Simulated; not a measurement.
# Cd5O5, a composed functional: a self-consistent calculation at fixed positions

Program: an electronic-structure code (development build), plane waves with its own PAW datasets. The cell is a slab in vacuum. It was generated, and needn't be a real material.

## Input

Lengths are in Å, energies in eV and positions fractional. Keys for the starting density, mixing and convergence are left out.

```yaml
crystal:
  lattice:
    - [3.320704, 0.0, 0.0]
    - [-0.001196, 3.325895, 0.0]
    - [0.0, 0.0, 24.562853]
  atoms:
    - { symbol: Cd, position: [0.790131, 0.215123, 0.049941] }
    - { symbol: Cd, position: [0.231176, 0.731896, 0.137542] }
    - { symbol: Cd, position: [0.745568, 0.242426, 0.24144] }
    - { symbol: Cd, position: [0.221097, 0.734104, 0.338606] }
    - { symbol: Cd, position: [0.714152, 0.267758, 0.426504] }
    - { symbol: O, position: [0.211061, 0.720338, 0.039071] }
    - { symbol: O, position: [0.768269, 0.280867, 0.147157] }
    - { symbol: O, position: [0.22364, 0.710196, 0.237452] }
    - { symbol: O, position: [0.760077, 0.263292, 0.335765] }
    - { symbol: O, position: [0.250074, 0.711868, 0.429785] }
kpoints:
  mp_grid: { grid: [5, 5, 1], shift: [0.5, 0.5, 0.0] }
magnetization:
  spin_polarized: false
scf:
  occupations: { method: gaussian, width: 0.2069 }
  lower_state_search: "off"
hamiltonian:
  pseudopotentials: { kind: paw }
  xc: { exchange: { slater: 0.49, rpbe: 0.51 }, correlation: lyp }
basis:
  ecutwfc: 420
```

## Result

- Free energy: -43601.2391 eV per cell, -4360.1239 eV per atom (its zero depends on the PAW datasets)
- Energy extrapolated to zero smearing: -43601.2389 eV per cell
- Valence electrons: 130
- k-points at the start of the run: 13
- Spin: not polarised

Electrons near each atom are the smooth valence density's integral over a sphere (radii in Å: Cd 1.40, O 0.95). The spheres may overlap, only waves up to 11 Å⁻¹ are summed, and the values aren't ionic charges.

| Atom | Electrons |
|---|---|
| Cd 1 | 18.70 |
| Cd 2 | 18.74 |
| Cd 3 | 18.74 |
| Cd 4 | 18.79 |
| Cd 5 | 18.75 |
| O 6 | 5.52 |
| O 7 | 5.58 |
| O 8 | 5.56 |
| O 9 | 5.61 |
| O 10 | 5.56 |

Long-wave Fourier components of the smooth valence density, as its integral over the cell times exp(-iG·r), in electrons:

| h k l | d, Å | Re | Im |
|---|---|---|---|
| 0 0 1 | 24.563 | 5.98 | -86.6 |
| 0 0 2 | 12.281 | -4.82 | 0.63 |
| 0 0 3 | 8.188 | 9.12 | -32.9 |
| 0 0 4 | 6.141 | -10.2 | -3.68 |
| 0 0 5 | 4.913 | 7.86 | -18.5 |
| 0 0 6 | 4.094 | -11.6 | -5.41 |
| 0 0 7 | 3.509 | 8.36 | -9.97 |
| 0 1 0 | 3.326 | -5.37 | -9.37 |
| 1 0 0 | 3.321 | 7.03 | 9.08 |
| 0 1 1 | 3.296 | 1.73 | 5.17 |
| 0 1 -1 | 3.296 | 5.90 | -3.71 |
| 1 0 1 | 3.291 | 9.28 | -4.94 |
| 1 0 -1 | 3.291 | 5.26 | 4.03 |
| 0 1 2 | 3.210 | 3.68 | -10.4 |

This state isn't known to be the ground state.
